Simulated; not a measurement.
# NaO2, r2SCAN: a self-consistent calculation at fixed positions

Program: an electronic-structure code (development build), plane waves with its own PAW datasets. The cell is a known structure type with other elements put in, then strained and with its atoms displaced. It was generated, and needn't be a real material.

## Input

Lengths are in Å, energies in eV and positions fractional. Keys for the starting density, mixing and convergence are left out.

```yaml
crystal:
  lattice:
    - [0.056353, 2.609842, 2.556227]
    - [2.719445, 0.072575, 2.540005]
    - [2.698859, 2.573034, 0.093161]
  atoms:
    - { symbol: Na, position: [0.030762, 0.000858, 0.988787] }
    - { symbol: O, position: [0.236433, 0.240716, 0.240824] }
    - { symbol: O, position: [0.72257, 0.740052, 0.762081] }
kpoints:
  mp_grid: { grid: [6, 6, 6], shift: [0.5, 0.0, 0.0] }
magnetization:
  spin_polarized: false
scf:
  occupations: { method: fermi_dirac }
  lower_state_search: "off"
hamiltonian:
  pseudopotentials: { kind: paw }
  xc: r2scan
basis:
  ecutwfc: 500
```

## Result

- Free energy: -2618.7451 eV per cell, -872.9150 eV per atom (its zero depends on the PAW datasets)
- Energy extrapolated to zero smearing: -2618.6866 eV per cell
- Valence electrons: 21
- k-points at the start of the run: 108
- Spin: not polarised

Electrons near each atom are the smooth valence density's integral over a sphere (radii in Å: Na 1.40, O 0.95). The spheres may overlap, only waves up to 11 Å⁻¹ are summed, and the values aren't ionic charges.

| Atom | Electrons |
|---|---|
| Na 1 | 8.89 |
| O 2 | 5.25 |
| O 3 | 5.25 |

Long-wave Fourier components of the smooth valence density, as the integral over the cell of the density times exp(-iG·r), in electrons:

| h k l | d, Å | Re | Im |
|---|---|---|---|
| 1 1 1 | 3.061 | 6.51 | -0.91 |
| 1 0 0 | 2.976 | 6.16 | -1.34 |
| 0 1 0 | 2.945 | 6.61 | -0.04 |
| 0 0 1 | 2.913 | 7.15 | 0.46 |
| 0 1 1 | 2.680 | -1.49 | 0.01 |
| 1 0 1 | 2.553 | -1.39 | -1.68 |
| 1 1 0 | 2.499 | -1.33 | -2.63 |
| 1 1 2 | 1.860 | 10.1 | 0.58 |
| 1 2 1 | 1.855 | 10.0 | 0.56 |
| 1 -1 0 | 1.837 | 9.92 | -0.58 |
| 2 1 1 | 1.825 | 9.56 | -0.01 |
| 1 0 -1 | 1.802 | 9.55 | -0.60 |
| 0 1 -1 | 1.749 | 9.45 | -0.03 |
| 1 2 2 | 1.624 | 4.73 | -0.16 |

This state isn't known to be the ground state.
